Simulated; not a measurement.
# Pd4Pb2La4, PBE: a self-consistent calculation at fixed positions

Program: an electronic-structure code (development build), plane waves with its own PAW datasets. The cell is strained, with displaced atoms. It was generated, and needn't be a real material.

## Input

Lengths are in Å, energies in eV and positions fractional. Keys for the starting density, mixing and convergence are left out.

```yaml
crystal:
  lattice:
    - [7.970238, -0.007794, 0.001149]
    - [-0.007794, 7.979262, 0.001313]
    - [0.000568, 0.00065, 3.944075]
  atoms:
    - { symbol: Pd, position: [0.365776, 0.867276, 0.999627] }
    - { symbol: Pd, position: [0.120308, 0.376614, 0.0044] }
    - { symbol: Pd, position: [0.626236, 0.127715, 0.002912] }
    - { symbol: Pd, position: [0.874555, 0.622586, 0.000207] }
    - { symbol: Pb, position: [0.993099, 0.002029, 0.98599] }
    - { symbol: Pb, position: [0.5056, 0.501541, 0.012427] }
    - { symbol: La, position: [0.177107, 0.678779, 0.501543] }
    - { symbol: La, position: [0.323896, 0.176808, 0.50081] }
    - { symbol: La, position: [0.816222, 0.322068, 0.498663] }
    - { symbol: La, position: [0.670001, 0.811963, 0.495746] }
kpoints:
  mp_grid: { grid: [3, 3, 5], shift: [0.0, 0.5, 0.0] }
magnetization:
  spin_polarized: false
scf:
  occupations: { method: fermi_dirac }
  lower_state_search: "off"
hamiltonian:
  pseudopotentials: { kind: paw }
  xc: pbe
basis:
  ecutwfc: 420
```

## Result

- Free energy: -76712.8660 eV per cell, -7671.2866 eV per atom (its zero depends on the PAW datasets)
- Energy extrapolated to zero smearing: -76712.7514 eV per cell
- Valence electrons: 144
- k-points at the start of the run: 23
- Spin: not polarised

Electrons near each atom are the smooth valence density's integral over a sphere (radii in Å: Pd 1.40, Pb 1.40, La 1.40). The spheres may overlap, only waves up to 11 Å⁻¹ are summed, and the values aren't ionic charges.

| Atom | Electrons |
|---|---|
| Pd 1 | 17.33 |
| Pd 2 | 17.31 |
| Pd 3 | 17.32 |
| Pd 4 | 17.34 |
| Pb 5 | 12.07 |
| Pb 6 | 12.10 |
| La 7 | 8.25 |
| La 8 | 8.22 |
| La 9 | 8.26 |
| La 10 | 8.24 |

Long-wave Fourier components of the smooth valence density, as its integral over the cell times exp(-iG·r), in electrons:

| h k l | d, Å | Re | Im |
|---|---|---|---|
| 0 1 0 | 7.979 | -1.54 | 0.56 |
| 1 0 0 | 7.970 | 0.34 | 0.81 |
| 1 -1 0 | 5.644 | -15.6 | -0.49 |
| 1 1 0 | 5.633 | -12.4 | -1.35 |
| 0 2 0 | 3.990 | 2.88 | -0.99 |
| 2 0 0 | 3.985 | 3.72 | -0.50 |
| 0 0 1 | 3.944 | 51.3 | -0.66 |
| 1 -2 0 | 3.570 | -21.2 | 0.26 |
| 2 -1 0 | 3.568 | 21.4 | 2.35 |
| 1 2 0 | 3.565 | 25.4 | 1.69 |
| 2 1 0 | 3.562 | -23.8 | 0.15 |
| 0 1 1 | 3.536 | -0.97 | 1.59 |
| 1 0 1 | 3.535 | 1.45 | 1.91 |
| 0 1 -1 | 3.535 | -0.26 | -1.49 |

This state isn't known to be the ground state.
